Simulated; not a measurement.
# Na2S2O2, PBE: a self-consistent calculation at fixed positions

Program: an electronic-structure code (development build), plane waves with its own PAW datasets. The cell is a known structure type with other elements put in, at an estimated volume. It was generated, and needn't be a real material.

## Input

Lengths are in Å, energies in eV and positions fractional. Keys for the starting density, mixing and convergence are left out.

```yaml
crystal:
  lattice:
    - [3.717513, 0.0, 0.0]
    - [0.0, 3.717513, 0.0]
    - [0.0, 0.0, 6.491306]
  atoms:
    - { symbol: Na, position: [0.25, 0.25, 0.2013] }
    - { symbol: Na, position: [0.75, 0.75, 0.7987] }
    - { symbol: S, position: [0.25, 0.25, 0.6355] }
    - { symbol: S, position: [0.75, 0.75, 0.3645] }
    - { symbol: O, position: [0.75, 0.25, 0.0] }
    - { symbol: O, position: [0.25, 0.75, 0.0] }
kpoints:
  mp_grid: { grid: [5, 5, 3], shift: [0.5, 0.5, 0.0] }
magnetization:
  spin_polarized: false
scf:
  occupations: { method: cold, width: 0.0333 }
  lower_state_search: "off"
hamiltonian:
  pseudopotentials: { kind: paw }
  xc: pbe
basis:
  ecutwfc: 420
```

## Result

- Free energy: -5904.8902 eV per cell, -984.1484 eV per atom (its zero depends on the PAW datasets)
- Energy extrapolated to zero smearing: -5904.8891 eV per cell
- Valence electrons: 42
- k-points at the start of the run: 12
- Spin: not polarised

Electrons near each atom are the smooth valence density's integral over a sphere (radii in Å: Na 1.40, S 1.32, O 0.95). The spheres may overlap, only waves up to 11 Å⁻¹ are summed, and the values aren't ionic charges.

| Atom | Electrons |
|---|---|
| Na 1 | 8.59 |
| Na 2 | 8.59 |
| S 3 | 4.85 |
| S 4 | 4.85 |
| O 5 | 5.30 |
| O 6 | 5.30 |

Long-wave Fourier components of the smooth valence density, as its integral over the cell times exp(-iG·r), in electrons:

| h k l | d, Å | Re | Im |
|---|---|---|---|
| 0 0 1 | 6.491 | 9.78 | 0.00 |
| 0 0 2 | 3.246 | -2.74 | 0.00 |
| 0 1 1 | 3.226 | -8.87 | 0.00 |
| 0 1 -1 | 3.226 | 8.87 | 0.00 |
| 1 0 1 | 3.226 | -8.87 | 0.00 |
| 1 0 -1 | 3.226 | 8.87 | 0.00 |
| 1 1 0 | 2.629 | -8.42 | 0.00 |
| 1 -1 0 | 2.629 | 8.42 | 0.00 |
| 0 1 2 | 2.445 | -10.1 | 0.00 |
| 0 1 -2 | 2.445 | 10.1 | 0.00 |
| 1 0 2 | 2.445 | -10.1 | 0.00 |
| 1 0 -2 | 2.445 | 10.1 | 0.00 |
| 1 1 1 | 2.437 | 5.77 | 0.00 |
| 1 1 -1 | 2.437 | 5.77 | 0.00 |

This state isn't known to be the ground state.
